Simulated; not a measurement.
# AgNMn3, a composed functional: a self-consistent calculation at fixed positions

Program: an electronic-structure code (development build), plane waves with its own PAW datasets. The cell is strained, with displaced atoms. It was generated, and needn't be a real material.

## Input

Lengths are in Å, energies in eV and positions fractional. Keys for the starting density, mixing and convergence are left out.

```yaml
crystal:
  lattice:
    - [4.046652, -0.015733, 0.015942]
    - [-0.015733, 3.968511, 0.010099]
    - [0.015942, 0.010099, 4.035569]
  atoms:
    - { symbol: Ag, position: [0.018523, 0.982694, 0.00973], spin: 0.0 }
    - { symbol: "N", position: [0.470436, 0.504811, 0.480257], spin: 0.0 }
    - { symbol: Mn, position: [0.008072, 0.491382, 0.484758], spin: 4.5 }
    - { symbol: Mn, position: [0.483326, 0.012049, 0.485048], spin: -4.5 }
    - { symbol: Mn, position: [0.463532, 0.505036, 0.005595], spin: 4.5 }
kpoints:
  mp_grid: { grid: [3, 3, 3], shift: [0, 0, 0] }
magnetization:
  spin_polarized: true
scf:
  occupations: { method: fermi_dirac }
hamiltonian:
  pseudopotentials: { kind: paw }
  xc:
    exchange: pbe
    correlation: pbe
    exx: [{ coeff: 0.315, omega: 0.6 }, { coeff: 0.101 }]
basis:
  ecutwfc: 420
```

## Result

The hybrid ran on the mesh above. Its free energy and density were then corrected to a 5×5×5 mesh, by adding the change that a PBE run showed between the two meshes.

- Free energy: -19673.0164 eV per cell, -3934.6033 eV per atom (its zero depends on the PAW datasets)
- Valence electrons: 69
- k-points at the start of the run: 14
- Spin: collinear
- Total spin moment of the cell: about 4.2 μB

Electrons near each atom are the smooth valence density's integral over a sphere (radii in Å: Ag 1.40, N 1.02, Mn 1.40). The spheres may overlap, only waves up to 11 Å⁻¹ are summed, and the values aren't ionic charges. The spin moments are the program's own, from other spheres that don't overlap.

| Atom | Electrons | Spin moment, μB |
|---|---|---|
| Ag 1 | 18.36 | 0.04 |
| N 2 | 5.19 | -0.04 |
| Mn 3 | 14.65 | 3.49 |
| Mn 4 | 14.66 | -3.49 |
| Mn 5 | 14.62 | 3.55 |

Long-wave Fourier components of the smooth valence density, as its integral over the cell times exp(-iG·r), in electrons:

| h k l | d, Å | Re | Im |
|---|---|---|---|
| 1 0 0 | 4.046 | -0.65 | -7.12 |
| 0 0 1 | 4.035 | -0.88 | -4.13 |
| 0 1 0 | 3.968 | -1.04 | 0.57 |
| 1 0 1 | 2.869 | 5.09 | -1.54 |
| 1 0 -1 | 2.846 | 5.84 | -1.52 |
| 1 -1 0 | 2.845 | 4.88 | -0.18 |
| 0 1 1 | 2.837 | 5.25 | 2.88 |
| 0 1 -1 | 2.822 | 5.25 | 2.77 |
| 1 1 0 | 2.822 | 5.11 | 2.05 |
| 1 -1 1 | 2.327 | 32.4 | 0.44 |
| 1 -1 -1 | 2.323 | 32.5 | -0.34 |
| 1 1 1 | 2.323 | 33.0 | 1.85 |
| 1 1 -1 | 2.303 | 32.6 | 1.07 |
| 2 0 0 | 2.023 | 32.2 | 3.02 |

This state isn't known to be the ground state.
